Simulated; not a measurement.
# Sr2Fe2O4, PBE +U: a self-consistent calculation at fixed positions

Program: an electronic-structure code (development build), plane waves with its own PAW datasets. The cell is a slab in vacuum. It was generated, and needn't be a real material.

## Input

Lengths are in Å, energies in eV and positions fractional. Keys for the starting density, mixing and convergence are left out.

```yaml
crystal:
  lattice:
    - [5.292508, 0.0, 0.0]
    - [-0.011272, -3.993603, 0.0]
    - [0.0, 0.0, 21.11436]
  atoms:
    - { symbol: Sr, position: [0.657447, 0.491199, 0.4066378] }
    - { symbol: Sr, position: [0.998288, 0.51269, 0.53030037] }
    - { symbol: Fe, position: [0.092962, 0.970336, 0.40256963] }
    - { symbol: Fe, position: [0.533769, 0.037816, 0.53651579] }
    - { symbol: O, position: [0.807182, 0.974611, 0.46483422] }
    - { symbol: O, position: [0.306651, 0.99602, 0.59743038] }
    - { symbol: O, position: [0.147462, 0.533022, 0.41969318] }
    - { symbol: O, position: [0.575138, 0.53477, 0.52165619] }
kpoints:
  mp_grid: { grid: [4, 5, 1], shift: [0.5, 0.0, 0.0] }
magnetization:
  spin_polarized: true
scf:
  occupations: { method: fermi_dirac }
hamiltonian:
  pseudopotentials: { kind: paw }
  xc: pbe
  hubbard:
    projectors: all-electron-ortho-atomic
    sites: [{ species: Fe, l: d, u_eff: 5.45 }]
efield:
  axis: 3
  dipole_correction: true
  amplitude: 0.028
basis:
  ecutwfc: 420
```

## Result

- Free energy: -18315.8262 eV per cell, -2289.4783 eV per atom (its zero depends on the PAW datasets)
- Energy extrapolated to zero smearing: -18315.7906 eV per cell
- Valence electrons: 76
- k-points at the start of the run: 10
- Spin: collinear
- Total spin moment of the cell: about 6.6 μB

Electrons near each atom are the smooth valence density's integral over a sphere (radii in Å: Sr 1.40, Fe 1.40, O 0.95). The spheres may overlap, only waves up to 11 Å⁻¹ are summed, and the values aren't ionic charges. The spin moments are the program's own, from other spheres that don't overlap.

| Atom | Electrons | Spin moment, μB |
|---|---|---|
| Sr 1 | 8.14 | -0.01 |
| Sr 2 | 8.16 | 0.00 |
| Fe 3 | 15.63 | 2.97 |
| Fe 4 | 15.90 | 2.81 |
| O 5 | 5.70 | 0.02 |
| O 6 | 5.54 | -0.07 |
| O 7 | 5.68 | 0.02 |
| O 8 | 5.68 | -0.05 |

Long-wave Fourier components of the smooth valence density, as its integral over the cell times exp(-iG·r), in electrons:

| h k l | d, Å | Re | Im |
|---|---|---|---|
| 0 0 1 | 21.114 | -68.0 | -8.94 |
| 0 0 2 | 10.557 | 47.3 | 13.0 |
| 0 0 3 | 7.038 | -21.7 | -10.1 |
| 1 0 0 | 5.293 | -0.28 | -0.67 |
| 0 0 4 | 5.279 | -0.41 | 1.10 |
| 1 0 1 | 5.134 | 1.56 | -11.2 |
| 1 0 -1 | 5.134 | 1.65 | 9.15 |
| 1 0 2 | 4.731 | -4.70 | 22.7 |
| 1 0 -2 | 4.731 | -5.26 | -12.0 |
| 1 0 3 | 4.230 | 8.21 | -30.2 |
| 1 0 -3 | 4.230 | 9.59 | 9.37 |
| 0 0 5 | 4.223 | 13.2 | 10.6 |
| 0 1 0 | 3.994 | 13.0 | 2.72 |
| 0 1 1 | 3.924 | -8.81 | -0.81 |

This state isn't known to be the ground state.
